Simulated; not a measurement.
# Bi3Ba2, PBE0 with spin-orbit coupling: a self-consistent calculation at fixed positions

Program: an electronic-structure code (development build), plane waves with its own PAW datasets. The cell matches entry 4311686 of the Crystallography Open Database, at 1.008 times its volume per atom.

## Input

Lengths are in Å, energies in eV and positions fractional. Keys for the starting density, mixing and convergence are left out.

```yaml
crystal:
  lattice:
    - [-2.415733, 4.005165, 5.004326]
    - [4.831465, 0.0, 0.0]
    - [2.415733, 4.005165, -5.004326]
  atoms:
    - { symbol: Bi, position: [0.0, 0.0, 0.0] }
    - { symbol: Bi, position: [0.7032, 0.5, 0.7032] }
    - { symbol: Bi, position: [0.2968, 0.5, 0.2968] }
    - { symbol: Ba, position: [0.7245, 0.2245, 0.2755] }
    - { symbol: Ba, position: [0.2755, 0.7755, 0.7245] }
kpoints:
  mp_grid: { grid: [2, 3, 2], shift: [0, 0, 0] }
magnetization:
  noncollinear: true
  spin_orbit: true
scf:
  occupations: { method: gaussian, width: 0.0109 }
hamiltonian:
  pseudopotentials: { kind: paw_fr }
  xc: pbe0
basis:
  ecutwfc: 420
```

## Result

The hybrid ran on the mesh above. Its free energy and density were then corrected to a 3×4×3 mesh, by adding the change that a PBE run showed between the two meshes.

- Free energy: -49136.6770 eV per cell, -9827.3354 eV per atom (its zero depends on the PAW datasets)
- Valence electrons: 65
- k-points at the start of the run: 6
- Spin: spinor wavefunctions, with every site's spin moment under 0.01 μB

Electrons near each atom are the smooth valence density's integral over a sphere (radii in Å: Bi 1.40, Ba 1.40). The spheres may overlap, only waves up to 11 Å⁻¹ are summed, and the values aren't ionic charges.

| Atom | Electrons |
|---|---|
| Bi 1 | 12.85 |
| Bi 2 | 12.95 |
| Bi 3 | 12.95 |
| Ba 4 | 7.34 |
| Ba 5 | 7.34 |

Long-wave Fourier components of the smooth valence density, as its integral over the cell times exp(-iG·r), in electrons:

| h k l | d, Å | Re | Im |
|---|---|---|---|
| 0 0 1 | 6.254 | 2.96 | 0.00 |
| 1 0 0 | 6.254 | 2.96 | 0.00 |
| 1 0 -1 | 5.004 | 22.9 | 0.00 |
| 1 -1 -1 | 4.351 | -9.12 | 0.00 |
| 0 1 0 | 4.351 | -9.13 | 0.00 |
| 0 1 1 | 4.137 | 5.94 | 0.00 |
| 1 -1 0 | 4.137 | 5.94 | 0.00 |
| 1 0 1 | 4.005 | 3.42 | 0.00 |
| 0 1 -1 | 3.189 | 20.4 | 0.00 |
| 1 1 0 | 3.189 | 20.4 | 0.00 |
| 1 -1 -2 | 3.189 | 20.4 | 0.00 |
| 2 -1 -1 | 3.189 | 20.4 | 0.00 |
| 0 0 2 | 3.127 | -12.5 | 0.00 |
| 2 0 0 | 3.127 | -12.5 | 0.00 |

This state isn't known to be the ground state.
